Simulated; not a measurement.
# Nb2Sn2, PBE: a self-consistent calculation at fixed positions

Program: an electronic-structure code (development build), plane waves with its own PAW datasets. The cell is a known structure type with other elements put in, then strained and with its atoms displaced. It was generated, and needn't be a real material.

## Input

Lengths are in Å, energies in eV and positions fractional. Keys for the starting density, mixing and convergence are left out.

```yaml
crystal:
  lattice:
    - [4.316544, -0.00763, 0.017835]
    - [-2.16488, 3.755175, -0.020239]
    - [0.022786, -0.016702, 5.537411]
  atoms:
    - { symbol: Nb, position: [0.957504, 0.960875, 0.993906] }
    - { symbol: Nb, position: [0.011554, 0.00021, 0.49988] }
    - { symbol: Sn, position: [0.313127, 0.608449, 0.326095] }
    - { symbol: Sn, position: [0.744254, 0.400178, 0.751528] }
kpoints:
  mp_grid: { grid: [5, 5, 3], shift: [0.0, 0.5, 0.5] }
magnetization:
  spin_polarized: false
scf:
  occupations: { method: fermi_dirac, width: 0.0106 }
  lower_state_search: "off"
hamiltonian:
  pseudopotentials: { kind: paw }
  xc: pbe
basis:
  ecutwfc: 420
```

## Result

- Free energy: -21149.6357 eV per cell, -5287.4089 eV per atom (its zero depends on the PAW datasets)
- Energy extrapolated to zero smearing: -21149.6348 eV per cell
- Valence electrons: 54
- k-points at the start of the run: 38
- Spin: not polarised

Electrons near each atom are the smooth valence density's integral over a sphere (radii in Å: Nb 1.40, Sn 1.40). The spheres may overlap, only waves up to 11 Å⁻¹ are summed, and the values aren't ionic charges.

| Atom | Electrons |
|---|---|
| Nb 1 | 11.37 |
| Nb 2 | 11.65 |
| Sn 3 | 12.58 |
| Sn 4 | 12.60 |

Long-wave Fourier components of the smooth valence density, as its integral over the cell times exp(-iG·r), in electrons:

| h k l | d, Å | Re | Im |
|---|---|---|---|
| 0 0 1 | 5.537 | -5.29 | 1.71 |
| 0 1 0 | 3.751 | 1.18 | 2.45 |
| 1 -1 0 | 3.747 | 8.66 | 0.83 |
| 1 0 0 | 3.736 | 12.4 | 2.37 |
| 1 -1 1 | 3.118 | 15.2 | -5.50 |
| 0 1 -1 | 3.114 | -6.82 | -0.02 |
| 1 0 1 | 3.103 | -14.2 | 8.90 |
| 0 1 1 | 3.097 | 12.1 | -1.48 |
| 1 0 -1 | 3.091 | 16.5 | 3.12 |
| 1 -1 -1 | 3.089 | -13.1 | -0.86 |
| 0 0 2 | 2.769 | 0.06 | 6.89 |
| 1 -1 2 | 2.238 | 8.59 | 0.39 |
| 0 1 -2 | 2.234 | 19.3 | 6.01 |
| 1 0 2 | 2.229 | 14.6 | -3.47 |

This state isn't known to be the ground state.
